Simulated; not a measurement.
# O8H4Ge2Rb2, r2SCAN: a self-consistent calculation at fixed positions

Program: an electronic-structure code (development build), plane waves with its own PAW datasets. The cell is a known structure type with other elements put in, then strained and with its atoms displaced. It was generated, and needn't be a real material.

## Input

Lengths are in Å, energies in eV and positions fractional. Keys for the starting density, mixing and convergence are left out.

```yaml
crystal:
  lattice:
    - [7.734897, 0.003801, -0.016212]
    - [0.003067, 6.174862, -0.038224]
    - [-1.462438, -0.028551, 4.515144]
  atoms:
    - { symbol: O, position: [0.32063, 0.752648, 0.846977] }
    - { symbol: O, position: [0.678299, 0.248656, 0.154993] }
    - { symbol: H, position: [0.348787, 0.748609, 0.196695] }
    - { symbol: H, position: [0.651077, 0.250672, 0.802223] }
    - { symbol: Ge, position: [0.235607, 0.751316, 0.528805] }
    - { symbol: Ge, position: [0.762864, 0.25113, 0.470803] }
    - { symbol: O, position: [0.389888, 0.749821, 0.386601] }
    - { symbol: O, position: [0.61025, 0.250264, 0.611829] }
    - { symbol: H, position: [0.001631, 0.500733, 0.498838] }
    - { symbol: H, position: [0.998458, 0.999722, 0.501297] }
    - { symbol: O, position: [0.125956, 0.555356, 0.417668] }
    - { symbol: O, position: [0.872927, 0.052308, 0.586155] }
    - { symbol: O, position: [0.873493, 0.447235, 0.582899] }
    - { symbol: O, position: [0.125216, 0.94602, 0.417833] }
    - { symbol: Rb, position: [0.266361, 0.25091, 0.033812] }
    - { symbol: Rb, position: [0.735749, 0.750332, 0.964495] }
kpoints:
  mp_grid: { grid: [3, 3, 4], shift: [0.0, 0.5, 0.5] }
magnetization:
  spin_polarized: false
scf:
  occupations: { method: fermi_dirac }
  lower_state_search: "off"
hamiltonian:
  pseudopotentials: { kind: paw }
  xc: r2scan
basis:
  ecutwfc: 500
```

## Result

- Free energy: -19757.4429 eV per cell, -1234.8402 eV per atom (its zero depends on the PAW datasets)
- Energy extrapolated to zero smearing: -19757.2064 eV per cell
- Valence electrons: 98
- k-points at the start of the run: 18
- Spin: not polarised

Electrons near each atom are the smooth valence density's integral over a sphere (radii in Å: O 0.95, H 0.66, Ge 1.40, Rb 1.40). The spheres may overlap, only waves up to 11 Å⁻¹ are summed, and the values aren't ionic charges.

| Atom | Electrons |
|---|---|
| O 1 | 6.05 |
| O 2 | 6.07 |
| H 3 | 1.42 |
| H 4 | 1.41 |
| Ge 5 | 19.88 |
| Ge 6 | 19.87 |
| O 7 | 6.26 |
| O 8 | 6.28 |
| H 9 | 0.82 |
| H 10 | 0.82 |
| O 11 | 6.11 |
| O 12 | 6.05 |
| O 13 | 6.08 |
| O 14 | 6.09 |
| Rb 15 | 7.45 |
| Rb 16 | 7.45 |

Long-wave Fourier components of the smooth valence density, as its integral over the cell times exp(-iG·r), in electrons:

| h k l | d, Å | Re | Im |
|---|---|---|---|
| 1 0 0 | 7.354 | 3.72 | 0.07 |
| 0 1 0 | 6.175 | 0.13 | 0.15 |
| 1 -1 0 | 4.735 | -33.6 | -0.48 |
| 1 1 0 | 4.722 | 33.5 | 0.21 |
| 1 0 -1 | 4.521 | -10.3 | -0.26 |
| 0 0 1 | 4.512 | -32.1 | 0.09 |
| 2 0 0 | 3.677 | -34.7 | -0.12 |
| 1 1 -1 | 3.666 | -34.2 | 0.10 |
| 0 1 -1 | 3.664 | 3.40 | -0.23 |
| 1 -1 -1 | 3.630 | 33.9 | 0.19 |
| 0 1 1 | 3.622 | -3.20 | 0.09 |
| 2 0 -1 | 3.416 | 12.3 | 0.58 |
| 1 0 1 | 3.404 | -15.6 | 0.07 |
| 2 -1 0 | 3.163 | 6.41 | -0.01 |

This state isn't known to be the ground state.
